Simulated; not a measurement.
# Pt2Mo4Te8, a composed functional: a self-consistent calculation at fixed positions

Program: an electronic-structure code (development build), plane waves with its own PAW datasets. The cell is a known structure type with other elements put in, at an estimated volume. It was generated, and needn't be a real material.

## Input

Lengths are in Å, energies in eV and positions fractional. Keys for the starting density, mixing and convergence are left out.

```yaml
crystal:
  lattice:
    - [0.0, 5.71276805, 5.71276805]
    - [5.71276805, 0.0, 5.71276805]
    - [5.71276805, 5.71276805, 0.0]
  atoms:
    - { symbol: Pt, position: [0.125, 0.125, 0.125] }
    - { symbol: Pt, position: [0.875, 0.875, 0.875] }
    - { symbol: Mo, position: [0.5, 0.5, 0.5] }
    - { symbol: Mo, position: [0.0, 0.5, 0.5] }
    - { symbol: Mo, position: [0.5, 0.5, 0.0] }
    - { symbol: Mo, position: [0.5, 0.0, 0.5] }
    - { symbol: Te, position: [0.262, 0.262, 0.262] }
    - { symbol: Te, position: [0.286, 0.738, 0.738] }
    - { symbol: Te, position: [0.262, 0.262, 0.714] }
    - { symbol: Te, position: [0.738, 0.286, 0.738] }
    - { symbol: Te, position: [0.714, 0.262, 0.262] }
    - { symbol: Te, position: [0.738, 0.738, 0.738] }
    - { symbol: Te, position: [0.262, 0.714, 0.262] }
    - { symbol: Te, position: [0.738, 0.738, 0.286] }
kpoints:
  mp_grid: { grid: [3, 3, 3], shift: [0.0, 0.0, 0.0] }
magnetization:
  spin_polarized: false
scf:
  occupations: { method: fermi_dirac }
  lower_state_search: "off"
hamiltonian:
  pseudopotentials: { kind: paw }
  xc: { exchange: { pbe: 0.11, slater: 0.89 }, correlation: pbe }
basis:
  ecutwfc: 420
```

## Result

- Free energy: -97970.6338 eV per cell, -6997.9024 eV per atom (its zero depends on the PAW datasets)
- Energy extrapolated to zero smearing: -97970.3249 eV per cell
- Valence electrons: 220
- k-points at the start of the run: 4
- Spin: not polarised

Electrons near each atom are the smooth valence density's integral over a sphere (radii in Å: Pt 1.40, Mo 1.40, Te 1.40). The spheres may overlap, only waves up to 11 Å⁻¹ are summed, and the values aren't ionic charges.

| Atom | Electrons |
|---|---|
| Pt 1 | 16.85 |
| Pt 2 | 16.85 |
| Mo 3 | 12.63 |
| Mo 4 | 12.63 |
| Mo 5 | 12.63 |
| Mo 6 | 12.63 |
| Te 7 | 14.17 |
| Te 8 | 14.17 |
| Te 9 | 14.17 |
| Te 10 | 14.17 |
| Te 11 | 14.17 |
| Te 12 | 14.17 |
| Te 13 | 14.17 |
| Te 14 | 14.17 |

Long-wave Fourier components of the smooth valence density, as its integral over the cell times exp(-iG·r), in electrons:

| h k l | d, Å | Re | Im |
|---|---|---|---|
| 1 1 1 | 6.596 | 14.2 | 0.00 |
| 0 1 0 | 6.596 | -14.2 | 0.00 |
| 1 0 0 | 6.596 | -14.2 | 0.00 |
| 0 0 1 | 6.596 | -14.2 | 0.00 |
| 1 1 2 | 4.040 | -28.9 | 0.00 |
| 1 2 1 | 4.040 | -28.9 | 0.00 |
| 1 -1 0 | 4.040 | 28.9 | 0.00 |
| 2 1 1 | 4.040 | -28.9 | 0.00 |
| 0 1 -1 | 4.040 | 28.9 | 0.00 |
| 1 0 -1 | 4.040 | 28.9 | 0.00 |
| 2 2 1 | 3.445 | -31.3 | 0.00 |
| 0 1 2 | 3.445 | -31.3 | 0.00 |
| 0 2 1 | 3.445 | -31.3 | 0.00 |
| 1 0 2 | 3.445 | -31.3 | 0.00 |

This state isn't known to be the ground state.
